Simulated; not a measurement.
# Th4Ge4, r2SCAN: a self-consistent calculation at fixed positions

Program: an electronic-structure code (development build), plane waves with its own PAW datasets. The cell is strained, with displaced atoms. It was generated, and needn't be a real material.

## Input

Lengths are in Å, energies in eV and positions fractional. Keys for the starting density, mixing and convergence are left out.

```yaml
crystal:
  lattice:
    - [-3.060746, 2.992451, 5.96265]
    - [3.117125, -3.071837, 6.030533]
    - [3.03743, 2.980638, -0.005752]
  atoms:
    - { symbol: Th, position: [0.959783, 0.024229, 0.98989] }
    - { symbol: Th, position: [0.994362, 0.492865, 0.507093] }
    - { symbol: Th, position: [0.512486, 0.987044, 0.498488] }
    - { symbol: Th, position: [0.55198, 0.475494, 0.016195] }
    - { symbol: Ge, position: [0.32194, 0.243688, 0.021031] }
    - { symbol: Ge, position: [0.234203, 0.77098, 0.458195] }
    - { symbol: Ge, position: [0.771736, 0.267208, 0.446152] }
    - { symbol: Ge, position: [0.732299, 0.777386, 0.98436] }
kpoints:
  mp_grid: { grid: [3, 3, 4], shift: [0.0, 0.0, 0.5] }
magnetization:
  spin_polarized: false
scf:
  occupations: { method: gaussian, width: 0.0375 }
  lower_state_search: "off"
hamiltonian:
  pseudopotentials: { kind: paw }
  xc: r2scan
basis:
  ecutwfc: 500
```

## Result

- Free energy: -70194.0082 eV per cell, -8774.2510 eV per atom (its zero depends on the PAW datasets)
- Energy extrapolated to zero smearing: -70194.0080 eV per cell
- Valence electrons: 104
- k-points at the start of the run: 18
- Spin: not polarised

Electrons near each atom are the smooth valence density's integral over a sphere (radii in Å: Th 1.40, Ge 1.40). The spheres may overlap, only waves up to 11 Å⁻¹ are summed, and the values aren't ionic charges.

| Atom | Electrons |
|---|---|
| Th 1 | 8.52 |
| Th 2 | 8.46 |
| Th 3 | 8.55 |
| Th 4 | 8.61 |
| Ge 5 | 13.18 |
| Ge 6 | 13.00 |
| Ge 7 | 13.64 |
| Ge 8 | 13.38 |

Long-wave Fourier components of the smooth valence density, as its integral over the cell times exp(-iG·r), in electrons:

| h k l | d, Å | Re | Im |
|---|---|---|---|
| 0 1 0 | 7.071 | 3.06 | -2.75 |
| 1 0 0 | 6.965 | -3.89 | 7.62 |
| 1 1 0 | 5.996 | 0.57 | 1.01 |
| 1 -1 0 | 4.327 | -2.69 | -3.93 |
| 0 0 1 | 4.255 | 0.89 | -7.34 |
| 0 1 1 | 3.668 | -1.35 | -1.37 |
| 1 0 -1 | 3.658 | -6.77 | 2.90 |
| 1 2 0 | 3.651 | -0.69 | -0.02 |
| 0 1 -1 | 3.624 | 5.33 | -2.79 |
| 2 1 0 | 3.607 | 14.0 | -1.18 |
| 1 0 1 | 3.604 | -9.61 | 4.53 |
| 0 2 0 | 3.536 | -21.8 | 9.23 |
| 2 0 0 | 3.483 | -19.4 | 5.80 |
| 1 1 -1 | 3.475 | -20.0 | 14.1 |

This state isn't known to be the ground state.
